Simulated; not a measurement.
# Pd4Sb8, PBE: a self-consistent calculation at fixed positions

Program: an electronic-structure code (development build), plane waves with its own PAW datasets. The cell is strained, with displaced atoms. It was generated, and needn't be a real material.

## Input

Lengths are in Å, energies in eV and positions fractional. Keys for the starting density, mixing and convergence are left out.

```yaml
crystal:
  lattice:
    - [6.709572, -0.162182, -0.018881]
    - [-0.162182, 6.593715, -0.031205]
    - [-0.018881, -0.031205, 6.486174]
  atoms:
    - { symbol: Pd, position: [0.013274, 0.992282, 0.022754] }
    - { symbol: Pd, position: [0.499956, 0.976311, 0.540232] }
    - { symbol: Pd, position: [0.463436, 0.523461, 0.010741] }
    - { symbol: Pd, position: [0.963777, 0.485686, 0.511349] }
    - { symbol: Sb, position: [0.367856, 0.39196, 0.328406] }
    - { symbol: Sb, position: [0.092614, 0.610047, 0.795886] }
    - { symbol: Sb, position: [0.848033, 0.086982, 0.654726] }
    - { symbol: Sb, position: [0.641486, 0.846632, 0.119474] }
    - { symbol: Sb, position: [0.657468, 0.582816, 0.651922] }
    - { symbol: Sb, position: [0.8505, 0.429593, 0.128785] }
    - { symbol: Sb, position: [0.12788, 0.895512, 0.401863] }
    - { symbol: Sb, position: [0.369219, 0.103743, 0.869765] }
kpoints:
  mp_grid: { grid: [3, 3, 3], shift: [0.5, 0.0, 0.5] }
magnetization:
  spin_polarized: false
scf:
  occupations: { method: fermi_dirac }
  lower_state_search: "off"
hamiltonian:
  pseudopotentials: { kind: paw }
  xc: pbe
basis:
  ecutwfc: 420
```

## Result

- Free energy: -79766.6114 eV per cell, -6647.2176 eV per atom (its zero depends on the PAW datasets)
- Energy extrapolated to zero smearing: -79766.5232 eV per cell
- Valence electrons: 192
- k-points at the start of the run: 14
- Spin: not polarised

Electrons near each atom are the smooth valence density's integral over a sphere (radii in Å: Pd 1.40, Sb 1.40). The spheres may overlap, only waves up to 11 Å⁻¹ are summed, and the values aren't ionic charges.

| Atom | Electrons |
|---|---|
| Pd 1 | 17.32 |
| Pd 2 | 17.43 |
| Pd 3 | 17.62 |
| Pd 4 | 17.88 |
| Sb 5 | 13.13 |
| Sb 6 | 13.40 |
| Sb 7 | 13.13 |
| Sb 8 | 13.11 |
| Sb 9 | 13.20 |
| Sb 10 | 13.05 |
| Sb 11 | 13.09 |
| Sb 12 | 13.10 |

Long-wave Fourier components of the smooth valence density, as its integral over the cell times exp(-iG·r), in electrons:

| h k l | d, Å | Re | Im |
|---|---|---|---|
| 1 0 0 | 6.704 | 2.08 | 5.10 |
| 0 1 0 | 6.588 | -3.93 | 9.19 |
| 0 0 1 | 6.486 | -0.16 | 7.87 |
| 1 -1 0 | 4.817 | 3.46 | -7.11 |
| 1 0 -1 | 4.675 | -2.52 | -4.94 |
| 1 0 1 | 4.647 | -9.52 | -0.26 |
| 0 1 -1 | 4.644 | 0.22 | -4.69 |
| 0 1 1 | 4.599 | -2.33 | 5.99 |
| 1 1 0 | 4.588 | -4.15 | -6.33 |
| 1 -1 1 | 3.873 | 35.4 | -10.6 |
| 1 -1 -1 | 3.862 | 30.8 | 19.1 |
| 1 1 -1 | 3.765 | 23.3 | 7.94 |
| 1 1 1 | 3.726 | 19.2 | -6.32 |
| 2 0 0 | 3.352 | 37.8 | 9.81 |

This state isn't known to be the ground state.
